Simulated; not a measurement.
# Ca2Ni2Ga4, r2SCAN with spin-orbit coupling: a self-consistent calculation at fixed positions

Program: an electronic-structure code (development build), plane waves with its own PAW datasets. The cell is strained, with displaced atoms. It was generated, and needn't be a real material.

## Input

Lengths are in Å, energies in eV and positions fractional. Keys for the starting density, mixing and convergence are left out.

```yaml
crystal:
  lattice:
    - [3.847316, -0.009895, 0.015808]
    - [1.936294, -5.08918, 0.001242]
    - [-0.02711, -0.008946, -6.73918]
  atoms:
    - { symbol: Ca, position: [0.429821, 0.129455, 0.261661] }
    - { symbol: Ca, position: [0.511769, 0.87304, 0.744456] }
    - { symbol: Ni, position: [0.291845, 0.407876, 0.72432] }
    - { symbol: Ni, position: [0.695707, 0.574369, 0.222369] }
    - { symbol: Ga, position: [0.195714, 0.643472, 0.416947] }
    - { symbol: Ga, position: [0.812735, 0.318049, 0.944162] }
    - { symbol: Ga, position: [0.843934, 0.329795, 0.576807] }
    - { symbol: Ga, position: [0.136377, 0.657183, 0.067687] }
kpoints:
  mp_grid: { grid: [5, 4, 3], shift: [0.0, 0.0, 0.0] }
magnetization:
  noncollinear: true
  spin_orbit: true
scf:
  occupations: { method: fermi_dirac }
hamiltonian:
  pseudopotentials: { kind: paw_fr }
  xc: r2scan
basis:
  ecutwfc: 500
```

## Result

- Free energy: -30483.7346 eV per cell, -3810.4668 eV per atom (its zero depends on the PAW datasets)
- Energy extrapolated to zero smearing: -30483.6821 eV per cell
- Valence electrons: 108
- k-points at the start of the run: 31
- Spin: spinor wavefunctions, with every site's spin moment under 0.01 μB

Electrons near each atom are the smooth valence density's integral over a sphere (radii in Å: Ca 1.40, Ni 1.38, Ga 1.40). The spheres may overlap, only waves up to 11 Å⁻¹ are summed, and the values aren't ionic charges.

| Atom | Electrons |
|---|---|
| Ca 1 | 8.55 |
| Ca 2 | 8.55 |
| Ni 3 | 18.19 |
| Ni 4 | 18.29 |
| Ga 5 | 12.51 |
| Ga 6 | 12.40 |
| Ga 7 | 12.62 |
| Ga 8 | 12.58 |

Long-wave Fourier components of the smooth valence density, as its integral over the cell times exp(-iG·r), in electrons:

| h k l | d, Å | Re | Im |
|---|---|---|---|
| 0 0 1 | 6.739 | 0.44 | -1.19 |
| 0 1 0 | 5.084 | -40.6 | -3.56 |
| 0 1 1 | 4.064 | 20.3 | 5.51 |
| 0 1 -1 | 4.053 | -20.4 | 0.10 |
| 1 1 0 | 3.604 | 2.15 | -0.65 |
| 1 0 0 | 3.592 | -1.76 | -2.07 |
| 0 0 2 | 3.369 | -15.3 | -9.68 |
| 1 1 -1 | 3.187 | 8.09 | -1.49 |
| 1 0 -1 | 3.181 | -7.58 | 7.11 |
| 1 1 1 | 3.170 | -5.89 | -3.16 |
| 1 0 1 | 3.159 | 11.6 | 7.15 |
| 0 1 2 | 2.812 | 2.20 | 7.02 |
| 0 1 -2 | 2.805 | 4.37 | -8.78 |
| 1 2 0 | 2.550 | -17.4 | -3.63 |

This state isn't known to be the ground state.
